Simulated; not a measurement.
# Re2Ga2Si2, PBE: a self-consistent calculation at fixed positions

Program: an electronic-structure code (development build), plane waves with its own PAW datasets. The cell is strained, with displaced atoms. It was generated, and needn't be a real material.

## Input

Lengths are in Å, energies in eV and positions fractional. Keys for the starting density, mixing and convergence are left out.

```yaml
crystal:
  lattice:
    - [3.13432, -0.041842, -0.010227]
    - [-0.041842, 3.149939, -0.107338]
    - [-0.025788, -0.270647, 8.070691]
  atoms:
    - { symbol: Re, position: [0.775071, 0.731081, 0.733828] }
    - { symbol: Re, position: [0.265352, 0.263368, 0.264822] }
    - { symbol: Ga, position: [0.246449, 0.240173, 0.917734] }
    - { symbol: Ga, position: [0.763422, 0.757738, 0.092041] }
    - { symbol: Si, position: [0.748578, 0.740098, 0.412124] }
    - { symbol: Si, position: [0.275312, 0.230492, 0.598988] }
kpoints:
  mp_grid: { grid: [6, 6, 3], shift: [0.5, 0.0, 0.5] }
magnetization:
  spin_polarized: false
scf:
  occupations: { method: fermi_dirac }
  lower_state_search: "off"
hamiltonian:
  pseudopotentials: { kind: paw }
  xc: pbe
basis:
  ecutwfc: 420
```

## Result

- Free energy: -30574.8460 eV per cell, -5095.8077 eV per atom (its zero depends on the PAW datasets)
- Energy extrapolated to zero smearing: -30574.8439 eV per cell
- Valence electrons: 64
- k-points at the start of the run: 54
- Spin: not polarised

Electrons near each atom are the smooth valence density's integral over a sphere (radii in Å: Re 1.40, Ga 1.40, Si 1.40). The spheres may overlap, only waves up to 11 Å⁻¹ are summed, and the values aren't ionic charges.

| Atom | Electrons |
|---|---|
| Re 1 | 14.06 |
| Re 2 | 14.02 |
| Ga 3 | 12.58 |
| Ga 4 | 12.64 |
| Si 5 | 4.03 |
| Si 6 | 4.09 |

Long-wave Fourier components of the smooth valence density, as its integral over the cell times exp(-iG·r), in electrons:

| h k l | d, Å | Re | Im |
|---|---|---|---|
| 0 0 1 | 8.057 | 12.6 | -0.46 |
| 0 0 2 | 4.028 | -9.77 | -0.89 |
| 0 1 0 | 3.144 | -0.71 | -0.02 |
| 1 0 0 | 3.133 | 1.31 | -0.08 |
| 0 1 -1 | 2.998 | 6.79 | -0.28 |
| 1 0 -1 | 2.928 | 6.40 | -2.08 |
| 1 0 1 | 2.913 | -4.55 | 1.22 |
| 0 1 1 | 2.864 | -4.34 | -0.51 |
| 0 0 3 | 2.686 | 3.35 | 0.14 |
| 0 1 -2 | 2.564 | -14.4 | -0.78 |
| 1 0 -2 | 2.483 | -16.0 | -0.03 |
| 1 0 2 | 2.464 | 15.8 | -1.47 |
| 0 1 2 | 2.401 | 17.3 | -0.73 |
| 1 -1 0 | 2.250 | 26.7 | -2.26 |

This state isn't known to be the ground state.
